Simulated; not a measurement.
# Ba4As2, PBE: a self-consistent calculation at fixed positions

Program: an electronic-structure code (development build), plane waves with its own PAW datasets. The cell matches entry 9008352 of the Crystallography Open Database, at 1.021 times its volume per atom.

## Input

Lengths are in Å, energies in eV and positions fractional. Keys for the starting density, mixing and convergence are left out.

```yaml
crystal:
  lattice:
    - [0.0, 5.165922, 0.0]
    - [5.165922, 0.0, 0.0]
    - [2.582961, 2.582961, -8.74078]
  atoms:
    - { symbol: Ba, position: [0.5, 0.0, 0.0] }
    - { symbol: Ba, position: [0.0, 0.5, 0.0] }
    - { symbol: Ba, position: [0.325, 0.325, 0.35] }
    - { symbol: Ba, position: [0.675, 0.675, 0.65] }
    - { symbol: As, position: [0.136, 0.136, 0.728] }
    - { symbol: As, position: [0.864, 0.864, 0.272] }
kpoints:
  mp_grid: { grid: [4, 4, 2], shift: [0.0, 0.0, 0.0] }
magnetization:
  spin_polarized: false
scf:
  occupations: { method: gaussian, width: 0.0257 }
  lower_state_search: "off"
hamiltonian:
  pseudopotentials: { kind: paw }
  xc: pbe
basis:
  ecutwfc: 420
```

## Result

- Free energy: -33515.4012 eV per cell, -5585.9002 eV per atom (its zero depends on the PAW datasets)
- Energy extrapolated to zero smearing: -33515.3991 eV per cell
- Valence electrons: 70
- k-points at the start of the run: 14
- Spin: not polarised

Electrons near each atom are the smooth valence density's integral over a sphere (radii in Å: Ba 1.40, As 1.40). The spheres may overlap, only waves up to 11 Å⁻¹ are summed, and the values aren't ionic charges.

| Atom | Electrons |
|---|---|
| Ba 1 | 7.41 |
| Ba 2 | 7.41 |
| Ba 3 | 7.34 |
| Ba 4 | 7.34 |
| As 5 | 13.95 |
| As 6 | 13.95 |

Long-wave Fourier components of the smooth valence density, as its integral over the cell times exp(-iG·r), in electrons:

| h k l | d, Å | Re | Im |
|---|---|---|---|
| 0 0 1 | 8.741 | 3.22 | 0.00 |
| 0 1 0 | 4.954 | 11.2 | 0.00 |
| 0 1 1 | 4.954 | 11.2 | 0.00 |
| 1 0 0 | 4.954 | 11.2 | 0.00 |
| 1 0 1 | 4.954 | 11.2 | 0.00 |
| 0 0 2 | 4.370 | -15.9 | 0.00 |
| 0 1 2 | 3.866 | -9.99 | 0.00 |
| 0 1 -1 | 3.866 | -10.0 | 0.00 |
| 1 0 2 | 3.866 | -9.99 | 0.00 |
| 1 0 -1 | 3.866 | -10.0 | 0.00 |
| 1 1 1 | 3.653 | 22.9 | 0.00 |
| 1 -1 0 | 3.653 | 22.9 | 0.00 |
| 1 1 0 | 3.370 | -16.0 | 0.00 |
| 1 1 2 | 3.370 | -16.0 | 0.00 |

This state isn't known to be the ground state.
